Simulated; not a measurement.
# YbP2Ni2, r2SCAN: a self-consistent calculation at fixed positions

Program: an electronic-structure code (development build), plane waves with its own PAW datasets. The cell is strained, with displaced atoms. It was generated, and needn't be a real material.

## Input

Lengths are in Å, energies in eV and positions fractional. Keys for the starting density, mixing and convergence are left out.

```yaml
crystal:
  lattice:
    - [-0.013194, 3.692431, 0.001752]
    - [3.729438, -0.013194, -0.015923]
    - [1.87749, 1.837487, -4.54382]
  atoms:
    - { symbol: Yb, position: [0.996746, 0.995922, 0.997232] }
    - { symbol: P, position: [0.3751, 0.402518, 0.234752] }
    - { symbol: P, position: [0.630412, 0.60461, 0.738195] }
    - { symbol: Ni, position: [0.774067, 0.235759, 0.504844] }
    - { symbol: Ni, position: [0.236087, 0.715813, 0.49118] }
kpoints:
  mp_grid: { grid: [5, 5, 4], shift: [0.0, 0.0, 0.0] }
magnetization:
  spin_polarized: false
scf:
  occupations: { method: gaussian, width: 0.0104 }
  lower_state_search: "off"
hamiltonian:
  pseudopotentials: { kind: paw }
  xc: r2scan
basis:
  ecutwfc: 500
```

## Result

- Free energy: -27019.1628 eV per cell, -5403.8326 eV per atom (its zero depends on the PAW datasets)
- Energy extrapolated to zero smearing: -27019.1627 eV per cell
- Valence electrons: 70
- k-points at the start of the run: 51
- Spin: not polarised

Electrons near each atom are the smooth valence density's integral over a sphere (radii in Å: Yb 1.40, P 1.39, Ni 1.38). The spheres may overlap, only waves up to 11 Å⁻¹ are summed, and the values aren't ionic charges.

| Atom | Electrons |
|---|---|
| Yb 1 | 22.28 |
| P 2 | 5.58 |
| P 3 | 5.62 |
| Ni 4 | 18.64 |
| Ni 5 | 18.69 |

Long-wave Fourier components of the smooth valence density, as the integral over the cell of the density times exp(-iG·r), in electrons:

| h k l | d, Å | Re | Im |
|---|---|---|---|
| 0 0 1 | 4.537 | -11.6 | -0.04 |
| 0 1 1 | 3.460 | 18.1 | 1.10 |
| 0 1 0 | 3.439 | 12.2 | 0.26 |
| 1 0 0 | 3.421 | 18.0 | 0.31 |
| 1 0 1 | 3.419 | 9.67 | 0.54 |
| 1 -1 0 | 2.633 | -7.47 | 4.65 |
| 1 1 1 | 2.615 | -7.12 | -2.24 |
| 0 1 2 | 2.359 | 11.8 | 0.42 |
| 1 0 -1 | 2.341 | 13.2 | 0.00 |
| 0 1 -1 | 2.339 | 15.2 | 0.07 |
| 1 0 2 | 2.339 | 19.7 | 0.90 |
| 1 -1 -1 | 2.284 | 36.1 | -4.86 |
| 1 -1 1 | 2.271 | 36.4 | -3.78 |
| 1 1 2 | 2.271 | 35.3 | 4.30 |

This state isn't known to be the ground state. Spin polarisation was switched off, and a magnetic state may lie much lower.
